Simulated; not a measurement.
# P6Ti3, r2SCAN: a self-consistent calculation at fixed positions

Program: an electronic-structure code (development build), plane waves with its own PAW datasets. The cell is a known structure type with other elements put in, at an estimated volume. It was generated, and needn't be a real material.

## Input

Lengths are in Å, energies in eV and positions fractional. Keys for the starting density, mixing and convergence are left out.

```yaml
crystal:
  lattice:
    - [4.72943, 0.0, 0.0]
    - [-2.364715, 4.095808, 0.0]
    - [0.0, 0.0, 6.593027]
  atoms:
    - { symbol: P, position: [0.1626, 0.3252, 0.0] }
    - { symbol: P, position: [0.8374, 0.1626, 0.66667] }
    - { symbol: P, position: [0.6748, 0.8374, 0.33333] }
    - { symbol: P, position: [0.8374, 0.6748, 0.0] }
    - { symbol: P, position: [0.1626, 0.8374, 0.66667] }
    - { symbol: P, position: [0.3252, 0.1626, 0.33333] }
    - { symbol: Ti, position: [0.5, 0.0, 0.0] }
    - { symbol: Ti, position: [0.5, 0.5, 0.66667] }
    - { symbol: Ti, position: [0.0, 0.5, 0.33333] }
kpoints:
  mp_grid: { grid: [5, 5, 3], shift: [0.0, 0.0, 0.0] }
magnetization:
  spin_polarized: false
scf:
  occupations: { method: fermi_dirac }
  lower_state_search: "off"
hamiltonian:
  pseudopotentials: { kind: paw }
  xc: r2scan
basis:
  ecutwfc: 500
```

## Result

- Free energy: -12073.9080 eV per cell, -1341.5453 eV per atom (its zero depends on the PAW datasets)
- Energy extrapolated to zero smearing: -12073.8574 eV per cell
- Valence electrons: 66
- k-points at the start of the run: 10
- Spin: not polarised

Electrons near each atom are the smooth valence density's integral over a sphere (radii in Å: P 1.39, Ti 1.40). The spheres may overlap, only waves up to 11 Å⁻¹ are summed, and the values aren't ionic charges.

| Atom | Electrons |
|---|---|
| P 1 | 4.68 |
| P 2 | 4.68 |
| P 3 | 4.68 |
| P 4 | 4.68 |
| P 5 | 4.68 |
| P 6 | 4.68 |
| Ti 7 | 11.04 |
| Ti 8 | 11.04 |
| Ti 9 | 11.04 |

Long-wave Fourier components of the smooth valence density, as the integral over the cell of the density times exp(-iG·r), in electrons:

| h k l | d, Å | Re | Im |
|---|---|---|---|
| 0 1 0 | 4.096 | -5.57 | 0.00 |
| 1 0 0 | 4.096 | -5.57 | 0.00 |
| 1 -1 0 | 4.096 | -5.57 | 0.00 |
| 1 0 1 | 3.479 | -5.88 | -10.2 |
| 1 0 -1 | 3.479 | -5.88 | 10.2 |
| 1 -1 1 | 3.479 | -5.88 | 10.2 |
| 1 -1 -1 | 3.479 | -5.88 | -10.2 |
| 0 1 1 | 3.479 | 11.8 | 0.00 |
| 0 1 -1 | 3.479 | 11.8 | 0.00 |
| 1 0 2 | 2.568 | -5.17 | 8.95 |
| 1 0 -2 | 2.568 | -5.17 | -8.95 |
| 1 -1 2 | 2.568 | -5.17 | -8.95 |
| 1 -1 -2 | 2.568 | -5.17 | 8.95 |
| 0 1 2 | 2.568 | 10.3 | 0.00 |

This state isn't known to be the ground state.
